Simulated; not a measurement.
# Cu2Sc2O4, r2SCAN +U: a self-consistent calculation at fixed positions

Program: an electronic-structure code (development build), plane waves with its own PAW datasets. The cell matches entry 4000164 of the Crystallography Open Database, at 0.987 times its volume per atom.

## Input

Lengths are in Å, energies in eV and positions fractional. Keys for the starting density, mixing and convergence are left out.

```yaml
crystal:
  lattice:
    - [3.21345626, 0.0, 0.0]
    - [-1.60672813, 2.78293775, 0.0]
    - [0.0, 0.0, 11.3633389]
  atoms:
    - { symbol: Cu, position: [0.3333, 0.6667, 0.25] }
    - { symbol: Cu, position: [0.6666, 0.3333, 0.75] }
    - { symbol: Sc, position: [0.0, 0.0, 0.0] }
    - { symbol: Sc, position: [0.0, 0.0, 0.5] }
    - { symbol: O, position: [0.3333, 0.6667, 0.08969] }
    - { symbol: O, position: [0.6666, 0.3333, 0.58969] }
    - { symbol: O, position: [0.3333, 0.6667, 0.41031] }
    - { symbol: O, position: [0.6667, 0.3334, 0.91031] }
kpoints:
  mp_grid: { grid: [6, 6, 2], shift: [0.0, 0.0, 0.0] }
magnetization:
  spin_polarized: false
scf:
  occupations: { method: fermi_dirac }
hamiltonian:
  pseudopotentials: { kind: paw }
  xc: r2scan
  hubbard:
    projectors: all-electron-ortho-atomic
    sites: [{ species: Cu, l: d, u_eff: 2.9 }]
basis:
  ecutwfc: 500
```

## Result

- Free energy: -19827.5473 eV per cell, -2478.4434 eV per atom (its zero depends on the PAW datasets)
- Energy extrapolated to zero smearing: -19827.5473 eV per cell
- Valence electrons: 84
- k-points at the start of the run: 40
- Spin: not polarised

Electrons near each atom are the smooth valence density's integral over a sphere (radii in Å: Cu 1.40, Sc 1.40, O 0.95). The spheres may overlap, only waves up to 11 Å⁻¹ are summed, and the values aren't ionic charges.

| Atom | Electrons |
|---|---|
| Cu 1 | 19.06 |
| Cu 2 | 19.06 |
| Sc 3 | 9.95 |
| Sc 4 | 9.95 |
| O 5 | 5.82 |
| O 6 | 5.82 |
| O 7 | 5.82 |
| O 8 | 5.82 |

Eigenvalues of the Hubbard occupation matrices (for one spin):

- Cu 1 3d: 0.87 0.99 0.99 1.00 1.00
- Cu 2 3d: 0.87 0.99 0.99 1.00 1.00

Long-wave Fourier components of the smooth valence density, as its integral over the cell times exp(-iG·r), in electrons:

| h k l | d, Å | Re | Im |
|---|---|---|---|
| 0 0 2 | 5.682 | -7.21 | 0.00 |
| 0 0 4 | 2.841 | 29.6 | 0.00 |
| 0 1 0 | 2.783 | -11.0 | 0.00 |
| 1 0 0 | 2.783 | -11.0 | -0.01 |
| 1 -1 0 | 2.783 | -11.0 | -0.01 |
| 0 1 1 | 2.703 | 31.8 | 0.00 |
| 0 1 -1 | 2.703 | -31.8 | 0.00 |
| 1 0 1 | 2.703 | -31.8 | -0.01 |
| 1 0 -1 | 2.703 | 31.8 | 0.01 |
| 1 -1 1 | 2.703 | 31.8 | 0.01 |
| 1 -1 -1 | 2.703 | -31.8 | -0.01 |
| 0 1 2 | 2.499 | 20.5 | 0.00 |
| 0 1 -2 | 2.499 | 20.5 | 0.00 |
| 1 0 2 | 2.499 | 20.5 | 0.01 |

This state isn't known to be the ground state.
